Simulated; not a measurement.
# Rh4Sr2, PBE: a self-consistent calculation at fixed positions

Program: an electronic-structure code (development build), plane waves with its own PAW datasets. The cell is strained, with displaced atoms. It was generated, and needn't be a real material.

## Input

Lengths are in Å, energies in eV and positions fractional. Keys for the starting density, mixing and convergence are left out.

```yaml
crystal:
  lattice:
    - [0.012646, 3.789746, 3.735489]
    - [3.825469, 0.037627, 3.710509]
    - [3.909279, 3.848575, -0.046183]
  atoms:
    - { symbol: Rh, position: [0.628011, 0.622403, 0.632623] }
    - { symbol: Rh, position: [0.125308, 0.625938, 0.623166] }
    - { symbol: Rh, position: [0.633167, 0.617559, 0.125358] }
    - { symbol: Rh, position: [0.626521, 0.134918, 0.632908] }
    - { symbol: Sr, position: [0.011877, 0.000127, 0.994214] }
    - { symbol: Sr, position: [0.248613, 0.247193, 0.253683] }
kpoints:
  mp_grid: { grid: [4, 4, 4], shift: [0.0, 0.0, 0.5] }
magnetization:
  spin_polarized: false
scf:
  occupations: { method: fermi_dirac }
  lower_state_search: "off"
hamiltonian:
  pseudopotentials: { kind: paw }
  xc: pbe
basis:
  ecutwfc: 420
```

## Result

- Free energy: -32701.3224 eV per cell, -5450.2204 eV per atom (its zero depends on the PAW datasets)
- Energy extrapolated to zero smearing: -32701.2182 eV per cell
- Valence electrons: 88
- k-points at the start of the run: 32
- Spin: not polarised

Electrons near each atom are the smooth valence density's integral over a sphere (radii in Å: Rh 1.40, Sr 1.40). The spheres may overlap, only waves up to 11 Å⁻¹ are summed, and the values aren't ionic charges.

| Atom | Electrons |
|---|---|
| Rh 1 | 16.32 |
| Rh 2 | 16.33 |
| Rh 3 | 16.31 |
| Rh 4 | 16.34 |
| Sr 5 | 8.25 |
| Sr 6 | 8.25 |

Long-wave Fourier components of the smooth valence density, as its integral over the cell times exp(-iG·r), in electrons:

| h k l | d, Å | Re | Im |
|---|---|---|---|
| 0 0 1 | 4.462 | -11.9 | 13.6 |
| 1 1 1 | 4.390 | -13.2 | -12.0 |
| 1 0 0 | 4.372 | -11.7 | 12.7 |
| 0 1 0 | 4.334 | -13.5 | 11.3 |
| 0 1 1 | 3.860 | 0.53 | 0.18 |
| 1 0 1 | 3.799 | -1.04 | -0.08 |
| 1 1 0 | 3.746 | 0.90 | -0.65 |
| 1 1 2 | 2.742 | 8.01 | -0.56 |
| 1 0 -1 | 2.713 | 7.94 | 0.96 |
| 0 1 -1 | 2.674 | 7.79 | 0.13 |
| 1 -1 0 | 2.674 | 7.75 | -2.17 |
| 1 2 1 | 2.663 | 7.90 | 2.38 |
| 2 1 1 | 2.660 | 7.62 | -1.55 |
| 0 1 2 | 2.347 | 14.3 | 16.2 |

This state isn't known to be the ground state.
